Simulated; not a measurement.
# Ba2F4, PBE: a self-consistent calculation at fixed positions

Program: an electronic-structure code (development build), plane waves with its own PAW datasets. The cell is strained, with displaced atoms. It was generated, and needn't be a real material.

## Input

Lengths are in Å, energies in eV and positions fractional. Keys for the starting density, mixing and convergence are left out.

```yaml
crystal:
  lattice:
    - [-3.163296, 6.396413, 3.150013]
    - [3.16239, 0.011905, 3.125298]
    - [3.162017, 3.191429, 0.012278]
  atoms:
    - { symbol: Ba, position: [0.010378, 0.993879, 0.984707] }
    - { symbol: Ba, position: [0.49948, 0.4937, 0.990365] }
    - { symbol: F, position: [0.15772, 0.358711, 0.208204] }
    - { symbol: F, position: [0.622806, 0.870868, 0.27252] }
    - { symbol: F, position: [0.377619, 0.153054, 0.70483] }
    - { symbol: F, position: [0.898986, 0.63142, 0.748525] }
kpoints:
  mp_grid: { grid: [3, 5, 5], shift: [0.5, 0.0, 0.5] }
magnetization:
  spin_polarized: false
scf:
  occupations: { method: fermi_dirac }
  lower_state_search: "off"
hamiltonian:
  pseudopotentials: { kind: paw }
  xc: pbe
basis:
  ecutwfc: 420
```

## Result

- Free energy: -15144.6191 eV per cell, -2524.1032 eV per atom (its zero depends on the PAW datasets)
- Energy extrapolated to zero smearing: -15144.6191 eV per cell
- Valence electrons: 48
- k-points at the start of the run: 38
- Spin: not polarised

Electrons near each atom are the smooth valence density's integral over a sphere (radii in Å: Ba 1.40, F 0.96). The spheres may overlap, only waves up to 11 Å⁻¹ are summed, and the values aren't ionic charges.

| Atom | Electrons |
|---|---|
| Ba 1 | 7.33 |
| Ba 2 | 7.36 |
| F 3 | 6.70 |
| F 4 | 6.69 |
| F 5 | 6.70 |
| F 6 | 6.69 |

Long-wave Fourier components of the smooth valence density, as its integral over the cell times exp(-iG·r), in electrons:

| h k l | d, Å | Re | Im |
|---|---|---|---|
| 1 0 0 | 7.316 | -0.62 | -2.21 |
| 1 0 1 | 3.830 | 2.47 | 0.91 |
| 0 1 1 | 3.816 | -2.49 | -1.59 |
| 0 1 0 | 3.772 | -0.31 | -0.82 |
| 2 0 0 | 3.658 | 9.17 | -0.37 |
| 1 1 1 | 3.657 | 8.54 | 0.81 |
| 1 -1 0 | 3.639 | 11.6 | -0.83 |
| 0 0 1 | 3.639 | 8.34 | 0.77 |
| 2 0 1 | 3.192 | -14.8 | 1.86 |
| 1 -1 -1 | 3.162 | -14.4 | 2.63 |
| 1 1 0 | 3.125 | -15.1 | 2.59 |
| 2 -1 0 | 2.910 | -0.29 | -4.30 |
| 2 1 1 | 2.909 | -1.89 | -1.49 |
| 1 0 -1 | 2.884 | 2.57 | -2.60 |

This state isn't known to be the ground state.
